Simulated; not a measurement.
# Ni2Ti2, HSE06: a self-consistent calculation at fixed positions

Program: an electronic-structure code (development build), plane waves with its own PAW datasets. The cell matches entry 2106108 of the Crystallography Open Database, at 1.046 times its volume per atom.

## Input

Lengths are in Å, energies in eV and positions fractional. Keys for the starting density, mixing and convergence are left out.

```yaml
crystal:
  lattice:
    - [4.6916726, 0.0, 0.0]
    - [0.0, 4.27346206, 0.0]
    - [-0.34674932, 0.0, 2.90789299]
  atoms:
    - { symbol: Ni, position: [0.193, 0.75, 0.0525], spin: 2.0 }
    - { symbol: Ni, position: [0.807, 0.25, 0.9475], spin: -2.0 }
    - { symbol: Ti, position: [0.279, 0.25, 0.5274], spin: 1.0 }
    - { symbol: Ti, position: [0.721, 0.75, 0.4726], spin: -1.0 }
kpoints:
  mp_grid: { grid: [4, 4, 6], shift: [0, 0, 0] }
magnetization:
  spin_polarized: true
scf:
  occupations: { method: fermi_dirac }
hamiltonian:
  pseudopotentials: { kind: paw }
  xc: hse06
basis:
  ecutwfc: 420
```

## Result

- Free energy: -16674.6109 eV per cell, -4168.6527 eV per atom (its zero depends on the PAW datasets)
- Energy extrapolated to zero smearing: -16674.5859 eV per cell
- Valence electrons: 60
- k-points at the start of the run: 42
- Spin: collinear
- Total spin moment of the cell: about 0.0 μB

Electrons near each atom are the smooth valence density's integral over a sphere (radii in Å: Ni 1.38, Ti 1.40). The spheres may overlap, only waves up to 11 Å⁻¹ are summed, and the values aren't ionic charges. The spin moments are the program's own, from other spheres that don't overlap.

| Atom | Electrons | Spin moment, μB |
|---|---|---|
| Ni 1 | 17.76 | 0.82 |
| Ni 2 | 17.76 | -0.82 |
| Ti 3 | 10.89 | -0.45 |
| Ti 4 | 10.89 | 0.45 |

Long-wave Fourier components of the smooth valence density, as its integral over the cell times exp(-iG·r), in electrons:

| h k l | d, Å | Re | Im |
|---|---|---|---|
| 1 0 0 | 4.659 | 7.74 | 0.00 |
| 1 1 0 | 3.149 | 11.4 | 0.00 |
| 1 -1 0 | 3.149 | -11.4 | 0.00 |
| 0 0 1 | 2.908 | 11.7 | 0.00 |
| 1 0 -1 | 2.610 | 16.2 | 0.00 |
| 0 1 1 | 2.404 | 9.81 | 0.00 |
| 0 1 -1 | 2.404 | -9.81 | 0.00 |
| 1 0 1 | 2.345 | 4.55 | 0.00 |
| 2 0 0 | 2.329 | -28.2 | 0.00 |
| 1 1 -1 | 2.227 | 28.3 | 0.00 |
| 1 -1 -1 | 2.227 | -28.3 | 0.00 |
| 0 2 0 | 2.137 | -32.3 | 0.00 |
| 1 1 1 | 2.056 | 30.5 | 0.00 |
| 1 -1 1 | 2.056 | -30.5 | 0.00 |

This state isn't known to be the ground state.
